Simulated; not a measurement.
# YbOs2Si2, PBE: a self-consistent calculation at fixed positions

Program: an electronic-structure code (development build), plane waves with its own PAW datasets. The cell matches entry 1538237 of the Crystallography Open Database, at 1.026 times its volume per atom.

## Input

Lengths are in Å, energies in eV and positions fractional. Keys for the starting density, mixing and convergence are left out.

```yaml
crystal:
  lattice:
    - [0.0, 4.150264, 0.0]
    - [4.150264, 0.0, 0.0]
    - [2.075132, 2.075132, -4.8489]
  atoms:
    - { symbol: Yb, position: [0.0, 0.0, 0.0] }
    - { symbol: Os, position: [0.75, 0.25, 0.5] }
    - { symbol: Os, position: [0.25, 0.75, 0.5] }
    - { symbol: Si, position: [0.375, 0.375, 0.25] }
    - { symbol: Si, position: [0.625, 0.625, 0.75] }
kpoints:
  mp_grid: { grid: [5, 5, 4], shift: [0.5, 0.5, 0.0] }
magnetization:
  spin_polarized: false
scf:
  occupations: { method: fermi_dirac }
  lower_state_search: "off"
hamiltonian:
  pseudopotentials: { kind: paw }
  xc: pbe
basis:
  ecutwfc: 420
```

## Result

- Free energy: -37838.7415 eV per cell, -7567.7483 eV per atom (its zero depends on the PAW datasets)
- Energy extrapolated to zero smearing: -37838.6382 eV per cell
- Valence electrons: 64
- k-points at the start of the run: 33
- Spin: not polarised

Electrons near each atom are the smooth valence density's integral over a sphere (radii in Å: Yb 1.40, Os 1.40, Si 1.40). The spheres may overlap, only waves up to 11 Å⁻¹ are summed, and the values aren't ionic charges.

| Atom | Electrons |
|---|---|
| Yb 1 | 22.04 |
| Os 2 | 15.11 |
| Os 3 | 15.11 |
| Si 4 | 4.10 |
| Si 5 | 4.10 |

Long-wave Fourier components of the smooth valence density, as its integral over the cell times exp(-iG·r), in electrons:

| h k l | d, Å | Re | Im |
|---|---|---|---|
| 0 0 1 | 4.849 | -5.31 | 0.00 |
| 0 1 0 | 3.816 | 16.0 | 0.00 |
| 0 1 1 | 3.816 | 16.0 | 0.00 |
| 1 0 0 | 3.816 | 16.0 | 0.00 |
| 1 0 1 | 3.816 | 16.0 | 0.00 |
| 1 1 1 | 2.935 | 0.46 | 0.00 |
| 1 -1 0 | 2.935 | 0.46 | 0.00 |
| 0 1 2 | 2.550 | 15.6 | 0.00 |
| 0 1 -1 | 2.550 | 15.6 | 0.00 |
| 1 0 2 | 2.550 | 15.6 | 0.00 |
| 1 0 -1 | 2.550 | 15.6 | 0.00 |
| 1 1 0 | 2.511 | 29.2 | 0.00 |
| 1 1 2 | 2.511 | 29.2 | 0.00 |
| 1 -1 1 | 2.511 | 29.2 | 0.00 |

This state isn't known to be the ground state.
